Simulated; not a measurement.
# La4Si12Ir4, r2SCAN: a self-consistent calculation at fixed positions

Program: an electronic-structure code (development build), plane waves with its own PAW datasets. The cell is strained, with displaced atoms. It was generated, and needn't be a real material.

## Input

Lengths are in Å, energies in eV and positions fractional. Keys for the starting density, mixing and convergence are left out.

```yaml
crystal:
  lattice:
    - [2.050592, 2.040268, 4.75706]
    - [6.193363, -2.081743, -4.757108]
    - [2.02991, 6.237646, -4.798908]
  atoms:
    - { symbol: La, position: [0.994255, 0.00577, 0.993285] }
    - { symbol: La, position: [0.509128, 0.502191, 0.993746] }
    - { symbol: La, position: [0.741656, 0.24468, 0.49338] }
    - { symbol: La, position: [0.251169, 0.747722, 0.509462] }
    - { symbol: Si, position: [0.204139, 0.050235, 0.621419] }
    - { symbol: Si, position: [0.704069, 0.562124, 0.610423] }
    - { symbol: Si, position: [0.954132, 0.324857, 0.118801] }
    - { symbol: Si, position: [0.448061, 0.796061, 0.118217] }
    - { symbol: Si, position: [0.55785, 0.176428, 0.869408] }
    - { symbol: Si, position: [0.073759, 0.681795, 0.861855] }
    - { symbol: Si, position: [0.335713, 0.432332, 0.380555] }
    - { symbol: Si, position: [0.835849, 0.939959, 0.362877] }
    - { symbol: Ir, position: [0.575875, 0.090109, 0.177905] }
    - { symbol: Ir, position: [0.058064, 0.583683, 0.159846] }
    - { symbol: Ir, position: [0.318478, 0.340977, 0.665455] }
    - { symbol: Ir, position: [0.815505, 0.833148, 0.668284] }
    - { symbol: Si, position: [0.267312, 0.148259, 0.29163] }
    - { symbol: Si, position: [0.780196, 0.65041, 0.291571] }
    - { symbol: Si, position: [0.001183, 0.398338, 0.793814] }
    - { symbol: Si, position: [0.510373, 0.892195, 0.792715] }
kpoints:
  mp_grid: { grid: [4, 3, 3], shift: [0.5, 0.0, 0.0] }
magnetization:
  spin_polarized: false
scf:
  occupations: { method: fermi_dirac }
  lower_state_search: "off"
hamiltonian:
  pseudopotentials: { kind: paw }
  xc: r2scan
basis:
  ecutwfc: 500
```

## Result

- Free energy: -80537.3937 eV per cell, -4026.8697 eV per atom (its zero depends on the PAW datasets)
- Energy extrapolated to zero smearing: -80537.2930 eV per cell
- Valence electrons: 160
- k-points at the start of the run: 18
- Spin: not polarised

Electrons near each atom are the smooth valence density's integral over a sphere (radii in Å: La 1.40, Si 1.40, Ir 1.40). The spheres may overlap, only waves up to 11 Å⁻¹ are summed, and the values aren't ionic charges.

| Atom | Electrons |
|---|---|
| La 1 | 8.35 |
| La 2 | 8.37 |
| La 3 | 8.37 |
| La 4 | 8.40 |
| Si 5 | 3.94 |
| Si 6 | 4.05 |
| Si 7 | 4.24 |
| Si 8 | 3.82 |
| Si 9 | 3.88 |
| Si 10 | 4.08 |
| Si 11 | 3.97 |
| Si 12 | 3.99 |
| Ir 13 | 16.64 |
| Ir 14 | 16.82 |
| Ir 15 | 16.71 |
| Ir 16 | 16.73 |
| Si 17 | 3.87 |
| Si 18 | 3.89 |
| Si 19 | 3.81 |
| Si 20 | 3.91 |

Long-wave Fourier components of the smooth valence density, as its integral over the cell times exp(-iG·r), in electrons:

| h k l | d, Å | Re | Im |
|---|---|---|---|
| 0 0 1 | 7.637 | -0.54 | 0.84 |
| 0 1 0 | 7.271 | -1.15 | 0.13 |
| 0 1 1 | 6.378 | -3.58 | -0.29 |
| 1 0 0 | 5.282 | 0.10 | 2.07 |
| 1 -1 0 | 5.022 | -0.27 | -0.56 |
| 1 -1 -1 | 4.767 | -7.00 | -38.9 |
| 0 1 -1 | 4.586 | 0.96 | 1.04 |
| 1 0 -1 | 4.399 | -0.11 | 1.07 |
| 1 0 1 | 4.291 | 4.20 | 0.60 |
| 0 1 2 | 3.936 | -0.32 | 3.00 |
| 0 0 2 | 3.818 | -8.52 | -37.4 |
| 1 -1 1 | 3.791 | -12.7 | 35.5 |
| 0 2 1 | 3.784 | -10.1 | -36.6 |
| 1 1 0 | 3.783 | -11.3 | 36.3 |

This state isn't known to be the ground state.
